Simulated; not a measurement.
# Pt2Sr2Tl4, a composed functional: a self-consistent calculation at fixed positions

Program: an electronic-structure code (development build), plane waves with its own PAW datasets. The cell is a known structure type with other elements put in, at an estimated volume. It was generated, and needn't be a real material.

## Input

Lengths are in Å, energies in eV and positions fractional. Keys for the starting density, mixing and convergence are left out.

```yaml
crystal:
  lattice:
    - [4.523872, 0.0, 0.0]
    - [2.261936, -5.457077, 0.0]
    - [0.0, 0.0, -8.222216]
  atoms:
    - { symbol: Pt, position: [0.28306, 0.43388, 0.75] }
    - { symbol: Pt, position: [0.71694, 0.56612, 0.25] }
    - { symbol: Sr, position: [0.56698, 0.86604, 0.75] }
    - { symbol: Sr, position: [0.43302, 0.13396, 0.25] }
    - { symbol: Tl, position: [0.14403, 0.71194, 0.44878] }
    - { symbol: Tl, position: [0.85597, 0.28806, 0.94878] }
    - { symbol: Tl, position: [0.85597, 0.28806, 0.55122] }
    - { symbol: Tl, position: [0.14403, 0.71194, 0.05122] }
kpoints:
  mp_grid: { grid: [3, 2, 1], shift: [0, 0, 0] }
magnetization:
  spin_polarized: false
scf:
  occupations: { method: cold, width: 0.0711 }
hamiltonian:
  pseudopotentials: { kind: paw }
  xc: { exchange: pbe, correlation: pbe, exx: { coeff: 0.14 } }
basis:
  ecutwfc: 420
```

## Result

The hybrid ran on the mesh above. Its free energy and density were then corrected to a 4×4×3 mesh, by adding the change that a PBE run showed between the two meshes.

- Free energy: -77917.9698 eV per cell, -9739.7462 eV per atom (its zero depends on the PAW datasets)
- Valence electrons: 108
- k-points at the start of the run: 4
- Spin: not polarised

Electrons near each atom are the smooth valence density's integral over a sphere (radii in Å: Pt 1.40, Sr 1.40, Tl 1.40). The spheres may overlap, only waves up to 11 Å⁻¹ are summed, and the values aren't ionic charges.

| Atom | Electrons |
|---|---|
| Pt 1 | 16.97 |
| Pt 2 | 16.97 |
| Sr 3 | 8.04 |
| Sr 4 | 8.04 |
| Tl 5 | 11.35 |
| Tl 6 | 11.35 |
| Tl 7 | 11.35 |
| Tl 8 | 11.35 |

Long-wave Fourier components of the smooth valence density, as its integral over the cell times exp(-iG·r), in electrons:

| h k l | d, Å | Re | Im |
|---|---|---|---|
| 0 1 0 | 5.457 | -28.2 | 0.00 |
| 0 1 1 | 4.547 | 13.4 | 0.00 |
| 0 1 -1 | 4.547 | -13.4 | 0.00 |
| 1 0 0 | 4.179 | 5.50 | 0.00 |
| 1 1 0 | 4.179 | 5.50 | 0.00 |
| 0 0 2 | 4.111 | -11.0 | 0.00 |
| 1 0 1 | 3.725 | 12.3 | 0.00 |
| 1 0 -1 | 3.725 | -12.3 | 0.00 |
| 1 1 1 | 3.725 | -12.3 | 0.00 |
| 1 1 -1 | 3.725 | 12.3 | 0.00 |
| 0 1 2 | 3.284 | 9.13 | 0.00 |
| 0 1 -2 | 3.284 | 9.13 | 0.00 |
| 1 0 2 | 2.931 | 26.0 | 0.00 |
| 1 0 -2 | 2.931 | 26.0 | 0.00 |

This state isn't known to be the ground state.
